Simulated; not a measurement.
# Th2Te2, a composed functional: a self-consistent calculation at fixed positions

Program: an electronic-structure code (development build), plane waves with its own PAW datasets. The cell is strained, with displaced atoms. It was generated, and needn't be a real material.

## Input

Lengths are in Å, energies in eV and positions fractional. Keys for the starting density, mixing and convergence are left out.

```yaml
crystal:
  lattice:
    - [7.737163, 0.041423, -0.000773]
    - [0.020711, 3.905981, -0.024357]
    - [-0.000387, -0.024357, 3.890511]
  atoms:
    - { symbol: Th, position: [0.031156, 0.046247, 0.947349] }
    - { symbol: Th, position: [0.499975, 0.919476, 0.982043] }
    - { symbol: Te, position: [0.249443, 0.515043, 0.584256] }
    - { symbol: Te, position: [0.710348, 0.435073, 0.60536] }
kpoints:
  mp_grid: { grid: [3, 5, 5], shift: [0.0, 0.0, 0.5] }
magnetization:
  spin_polarized: false
scf:
  occupations: { method: fermi_dirac }
  lower_state_search: "off"
hamiltonian:
  pseudopotentials: { kind: paw }
  xc: { exchange: r2scan, correlation: pbe }
basis:
  ecutwfc: 500
```

## Result

- Free energy: -40476.8970 eV per cell, -10119.2243 eV per atom (its zero depends on the PAW datasets)
- Energy extrapolated to zero smearing: -40476.8773 eV per cell
- Valence electrons: 56
- k-points at the start of the run: 38
- Spin: not polarised

Electrons near each atom are the smooth valence density's integral over a sphere (radii in Å: Th 1.40, Te 1.40). The spheres may overlap, only waves up to 11 Å⁻¹ are summed, and the values aren't ionic charges.

| Atom | Electrons |
|---|---|
| Th 1 | 8.58 |
| Th 2 | 8.65 |
| Te 3 | 14.41 |
| Te 4 | 14.35 |

Long-wave Fourier components of the smooth valence density, as its integral over the cell times exp(-iG·r), in electrons:

| h k l | d, Å | Re | Im |
|---|---|---|---|
| 1 0 0 | 7.737 | -3.76 | -2.39 |
| 0 1 0 | 3.906 | -11.2 | -2.28 |
| 0 0 1 | 3.890 | -7.50 | 15.5 |
| 2 0 0 | 3.868 | -10.3 | -7.84 |
| 1 1 0 | 3.502 | 7.52 | -2.69 |
| 1 0 -1 | 3.476 | 2.28 | 0.65 |
| 1 0 1 | 3.475 | 1.03 | -0.51 |
| 1 -1 0 | 3.472 | -2.19 | 2.90 |
| 0 1 -1 | 2.774 | 17.6 | 10.7 |
| 2 1 0 | 2.763 | 19.1 | 5.62 |
| 2 0 -1 | 2.743 | 16.1 | 10.0 |
| 2 0 1 | 2.743 | 22.2 | -5.56 |
| 0 1 1 | 2.739 | 20.9 | -5.31 |
| 2 -1 0 | 2.734 | 22.7 | -0.15 |

This state isn't known to be the ground state.
